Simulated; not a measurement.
# NbO6Ba2Tb, PBE: a self-consistent calculation at fixed positions

Program: an electronic-structure code (development build), plane waves with its own PAW datasets. The cell is disordered. It was generated, and needn't be a real material.

## Input

Lengths are in Å, energies in eV and positions fractional. Keys for the starting density, mixing and convergence are left out.

```yaml
crystal:
  lattice:
    - [6.304996, -0.131794, 0.29763]
    - [0.296333, 6.055779, -1.279103]
    - [0.679973, -0.20308, 4.575259]
  atoms:
    - { symbol: Nb, position: [0.322998, 0.581959, 0.474451] }
    - { symbol: O, position: [0.435425, 0.81009, 0.885004] }
    - { symbol: O, position: [0.84097, 0.937928, 0.573465] }
    - { symbol: O, position: [0.349115, 0.357742, 0.830381] }
    - { symbol: O, position: [0.109798, 0.913309, 0.658827] }
    - { symbol: Ba, position: [0.845728, 0.655359, 0.906511] }
    - { symbol: Ba, position: [0.112977, 0.120445, 0.226639] }
    - { symbol: O, position: [0.373554, 0.984559, 0.670038] }
    - { symbol: O, position: [0.592475, 0.386198, 0.602608] }
    - { symbol: Tb, position: [0.634004, 0.1898, 0.047558] }
kpoints:
  mp_grid: { grid: [3, 3, 4], shift: [0.5, 0.0, 0.5] }
magnetization:
  spin_polarized: false
scf:
  occupations: { method: fermi_dirac }
  lower_state_search: "off"
hamiltonian:
  pseudopotentials: { kind: paw }
  xc: pbe
basis:
  ecutwfc: 420
```

## Result

- Free energy: -29786.7004 eV per cell, -2978.6700 eV per atom (its zero depends on the PAW datasets)
- Energy extrapolated to zero smearing: -29786.2106 eV per cell
- Valence electrons: 88
- k-points at the start of the run: 18
- Spin: not polarised

Electrons near each atom are the smooth valence density's integral over a sphere (radii in Å: Nb 1.40, O 0.95, Ba 1.40, Tb 1.40). The spheres may overlap, only waves up to 11 Å⁻¹ are summed, and the values aren't ionic charges.

| Atom | Electrons |
|---|---|
| Nb 1 | 11.06 |
| O 2 | 5.49 |
| O 3 | 5.52 |
| O 4 | 5.45 |
| O 5 | 5.53 |
| Ba 6 | 7.46 |
| Ba 7 | 7.49 |
| O 8 | 5.44 |
| O 9 | 5.52 |
| Tb 10 | 16.90 |

Long-wave Fourier components of the smooth valence density, as its integral over the cell times exp(-iG·r), in electrons:

| h k l | d, Å | Re | Im |
|---|---|---|---|
| 1 0 0 | 6.179 | -15.6 | -2.63 |
| 0 1 0 | 6.002 | 7.70 | -6.07 |
| 1 1 0 | 4.458 | 15.7 | 13.6 |
| 0 0 1 | 4.400 | 2.52 | 14.2 |
| 1 -1 0 | 4.167 | -1.24 | -6.96 |
| 0 1 -1 | 4.061 | 15.0 | -13.3 |
| 1 0 1 | 3.990 | -3.36 | 8.69 |
| 1 -1 1 | 3.641 | -5.18 | -5.29 |
| 1 0 -1 | 3.281 | -10.4 | 16.8 |
| 0 1 1 | 3.191 | -4.65 | -9.75 |
| 1 1 -1 | 3.191 | -10.0 | 3.83 |
| 2 0 0 | 3.090 | -3.99 | 0.61 |
| 1 1 1 | 3.076 | -8.71 | 0.44 |
| 0 2 0 | 3.001 | -0.06 | -0.92 |

This state isn't known to be the ground state.
